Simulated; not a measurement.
# Ba2Ni2F8, PBE: a self-consistent calculation at fixed positions

Program: an electronic-structure code (development build), plane waves with its own PAW datasets. The cell is a slab in vacuum. It was generated, and needn't be a real material.

## Input

Lengths are in Å, energies in eV and positions fractional. Keys for the starting density, mixing and convergence are left out.

```yaml
crystal:
  lattice:
    - [5.592489, 0.0, 0.0]
    - [-0.120429, 4.085194, 0.0]
    - [0.0, 0.0, 19.541606]
  atoms:
    - { symbol: Ba, position: [0.250062, 0.13789, 0.007176] }
    - { symbol: Ba, position: [0.752675, 0.125589, 0.222977] }
    - { symbol: Ni, position: [0.294462, 0.633932, 0.179419] }
    - { symbol: Ni, position: [0.782876, 0.636695, 0.050056] }
    - { symbol: F, position: [0.500003, 0.59723, 0.261667] }
    - { symbol: F, position: [0.004404, 0.104668, 0.340142] }
    - { symbol: F, position: [0.02387, 0.616411, 0.237885] }
    - { symbol: F, position: [0.529909, 0.09188, 0.36231] }
    - { symbol: F, position: [0.099693, 0.639761, 0.098619] }
    - { symbol: F, position: [0.600613, 0.625657, 0.133162] }
    - { symbol: F, position: [0.308461, 0.119689, 0.174082] }
    - { symbol: F, position: [0.783967, 0.16015, 0.056774] }
kpoints:
  mp_grid: { grid: [3, 5, 1], shift: [0.0, 0.0, 0.0] }
magnetization:
  spin_polarized: false
scf:
  occupations: { method: fermi_dirac }
  lower_state_search: "off"
hamiltonian:
  pseudopotentials: { kind: paw }
  xc: pbe
basis:
  ecutwfc: 420
```

## Result

- Free energy: -30044.6722 eV per cell, -2503.7227 eV per atom (its zero depends on the PAW datasets)
- Energy extrapolated to zero smearing: -30044.4754 eV per cell
- Valence electrons: 112
- k-points at the start of the run: 8
- Spin: not polarised

Electrons near each atom are the smooth valence density's integral over a sphere (radii in Å: Ba 1.40, Ni 1.38, F 0.96). The spheres may overlap, only waves up to 11 Å⁻¹ are summed, and the values aren't ionic charges.

| Atom | Electrons |
|---|---|
| Ba 1 | 7.29 |
| Ba 2 | 7.39 |
| Ni 3 | 18.00 |
| Ni 4 | 17.66 |
| F 5 | 6.64 |
| F 6 | 6.42 |
| F 7 | 6.69 |
| F 8 | 6.37 |
| F 9 | 6.72 |
| F 10 | 6.73 |
| F 11 | 6.69 |
| F 12 | 6.68 |

Long-wave Fourier components of the smooth valence density, as its integral over the cell times exp(-iG·r), in electrons:

| h k l | d, Å | Re | Im |
|---|---|---|---|
| 0 0 1 | 19.542 | 47.4 | -74.7 |
| 0 0 2 | 9.771 | -11.2 | -37.8 |
| 0 0 3 | 6.514 | -0.81 | -10.8 |
| 1 0 0 | 5.590 | -1.86 | 1.02 |
| 1 0 1 | 5.375 | -1.65 | 9.78 |
| 1 0 -1 | 5.375 | 9.45 | 0.28 |
| 0 0 4 | 4.885 | 2.50 | -6.58 |
| 1 0 2 | 4.852 | 5.41 | 18.0 |
| 1 0 -2 | 4.852 | 11.1 | 17.2 |
| 1 0 3 | 4.242 | 25.9 | 18.1 |
| 1 0 -3 | 4.242 | -6.62 | 27.1 |
| 0 1 0 | 4.085 | -13.1 | 15.4 |
| 0 1 1 | 3.999 | -4.52 | 25.7 |
| 0 1 -1 | 3.999 | -28.8 | 5.21 |

This state isn't known to be the ground state.
